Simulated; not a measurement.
# Ni2F6, PBE +U: a self-consistent calculation at fixed positions

Program: an electronic-structure code (development build), plane waves with its own PAW datasets. The cell is a known structure type with other elements put in, at an estimated volume. It was generated, and needn't be a real material.

## Input

Lengths are in Å, energies in eV and positions fractional. Keys for the starting density, mixing and convergence are left out.

```yaml
crystal:
  lattice:
    - [2.35319658, -4.2002133, 0.0]
    - [0.0, 2.75929687, -3.94532171]
    - [2.57188206, 4.2002133, 0.0]
  atoms:
    - { symbol: Ni, position: [0.237, 0.763, 0.711], spin: 2.0 }
    - { symbol: Ni, position: [0.763, 0.237, 0.289], spin: -2.0 }
    - { symbol: F, position: [0.43, 0.0, 0.0] }
    - { symbol: F, position: [0.0, 0.43, 0.0] }
    - { symbol: F, position: [0.57, 0.57, 0.0] }
    - { symbol: F, position: [0.07, 0.5, 0.5] }
    - { symbol: F, position: [0.5, 0.07, 0.5] }
    - { symbol: F, position: [0.93, 0.93, 0.5] }
kpoints:
  mp_grid: { grid: [5, 5, 5], shift: [0.0, 0.0, 0.0] }
magnetization:
  spin_polarized: true
scf:
  occupations: { method: fermi_dirac, width: 0.1067 }
hamiltonian:
  pseudopotentials: { kind: paw }
  xc: pbe
  hubbard:
    projectors: all-electron-ortho-atomic
    sites:
      - { species: Ni, l: d, u_eff: 4.96 }
      - { species: F, l: p, u_eff: 0.0 }
    v: [{ species: [Ni, F], l: [d, p], v: 1.31, r_cut: 2.001 }]
basis:
  ecutwfc: 420
```

## Result

- Free energy: -16519.5972 eV per cell, -2064.9497 eV per atom (its zero depends on the PAW datasets)
- Energy extrapolated to zero smearing: -16519.5833 eV per cell
- Valence electrons: 78
- k-points at the start of the run: 23
- Spin: collinear
- Total spin moment of the cell: about -2.0 μB

Electrons near each atom are the smooth valence density's integral over a sphere (radii in Å: Ni 1.38, F 0.96). The spheres may overlap, only waves up to 11 Å⁻¹ are summed, and the values aren't ionic charges. The spin moments are the program's own, from other spheres that don't overlap.

| Atom | Electrons | Spin moment, μB |
|---|---|---|
| Ni 1 | 20.50 | -0.93 |
| Ni 2 | 20.50 | -0.93 |
| F 3 | 6.74 | 0.01 |
| F 4 | 6.74 | 0.01 |
| F 5 | 6.74 | 0.01 |
| F 6 | 6.94 | 0.00 |
| F 7 | 6.94 | 0.00 |
| F 8 | 6.94 | 0.00 |

Long-wave Fourier components of the smooth valence density, as its integral over the cell times exp(-iG·r), in electrons:

| h k l | d, Å | Re | Im |
|---|---|---|---|
| 0 0 1 | 4.066 | -7.06 | 0.00 |
| 0 1 0 | 3.945 | 2.37 | 0.00 |
| 1 0 0 | 3.945 | 2.37 | 0.00 |
| 1 -1 -1 | 3.945 | 2.37 | 0.00 |
| 0 1 1 | 3.442 | -37.1 | 0.00 |
| 1 0 -1 | 3.442 | -37.1 | 0.00 |
| 1 -1 0 | 3.442 | -37.1 | 0.00 |
| 0 1 -1 | 2.461 | 14.9 | 0.00 |
| 1 0 1 | 2.461 | 14.9 | 0.00 |
| 1 -1 -2 | 2.461 | 14.9 | 0.00 |
| 1 -2 -1 | 2.407 | 12.6 | 0.03 |
| 1 1 0 | 2.407 | 12.6 | 0.03 |
| 2 -1 -1 | 2.407 | 12.6 | -0.03 |
| 0 1 2 | 2.106 | 8.69 | 0.00 |

This state isn't known to be the ground state.
